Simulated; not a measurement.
# Cu2P2Na4, r2SCAN: a self-consistent calculation at fixed positions

Program: an electronic-structure code (development build), plane waves with its own PAW datasets. The cell is strained, with displaced atoms. It was generated, and needn't be a real material.

## Input

Lengths are in Å, energies in eV and positions fractional. Keys for the starting density, mixing and convergence are left out.

```yaml
crystal:
  lattice:
    - [4.251933, 3.594047, -0.107473]
    - [4.208204, -3.539729, 0.027528]
    - [0.048871, 0.102508, -5.373319]
  atoms:
    - { symbol: Cu, position: [0.514147, 0.484215, 0.010816] }
    - { symbol: Cu, position: [0.521014, 0.505696, 0.476869] }
    - { symbol: P, position: [0.259193, 0.755364, 0.73336] }
    - { symbol: P, position: [0.715826, 0.212786, 0.255547] }
    - { symbol: Na, position: [0.711095, 0.939017, 0.749635] }
    - { symbol: Na, position: [0.293699, 0.035373, 0.26895] }
    - { symbol: Na, position: [0.925288, 0.668552, 0.23617] }
    - { symbol: Na, position: [0.034012, 0.294112, 0.774588] }
kpoints:
  mp_grid: { grid: [4, 4, 4], shift: [0.5, 0.0, 0.0] }
magnetization:
  spin_polarized: false
scf:
  occupations: { method: fermi_dirac }
  lower_state_search: "off"
hamiltonian:
  pseudopotentials: { kind: paw }
  xc: r2scan
basis:
  ecutwfc: 500
```

## Result

- Free energy: -20738.3697 eV per cell, -2592.2962 eV per atom (its zero depends on the PAW datasets)
- Energy extrapolated to zero smearing: -20738.3692 eV per cell
- Valence electrons: 84
- k-points at the start of the run: 32
- Spin: not polarised

Electrons near each atom are the smooth valence density's integral over a sphere (radii in Å: Cu 1.40, P 1.39, Na 1.40). The spheres may overlap, only waves up to 11 Å⁻¹ are summed, and the values aren't ionic charges.

| Atom | Electrons |
|---|---|
| Cu 1 | 18.62 |
| Cu 2 | 18.84 |
| P 3 | 4.52 |
| P 4 | 4.77 |
| Na 5 | 8.31 |
| Na 6 | 8.31 |
| Na 7 | 8.28 |
| Na 8 | 8.26 |

Long-wave Fourier components of the smooth valence density, as the integral over the cell of the density times exp(-iG·r), in electrons:

| h k l | d, Å | Re | Im |
|---|---|---|---|
| 1 0 0 | 5.484 | -24.9 | 5.71 |
| 0 1 0 | 5.419 | -24.6 | -0.48 |
| 0 0 1 | 5.370 | 0.56 | -3.71 |
| 1 1 0 | 4.229 | 21.0 | -4.50 |
| 1 0 1 | 3.918 | -1.35 | 5.05 |
| 0 1 -1 | 3.847 | -4.84 | -6.84 |
| 0 1 1 | 3.782 | 1.82 | 1.43 |
| 1 0 -1 | 3.761 | 5.01 | -4.18 |
| 1 -1 0 | 3.565 | 25.5 | -4.41 |
| 1 1 1 | 3.352 | -1.52 | 1.43 |
| 1 1 -1 | 3.293 | 0.48 | 4.08 |
| 1 -1 1 | 3.023 | -26.7 | -2.07 |
| 1 -1 -1 | 2.920 | 26.6 | 1.80 |
| 2 0 0 | 2.742 | 23.1 | -3.72 |

This state isn't known to be the ground state.
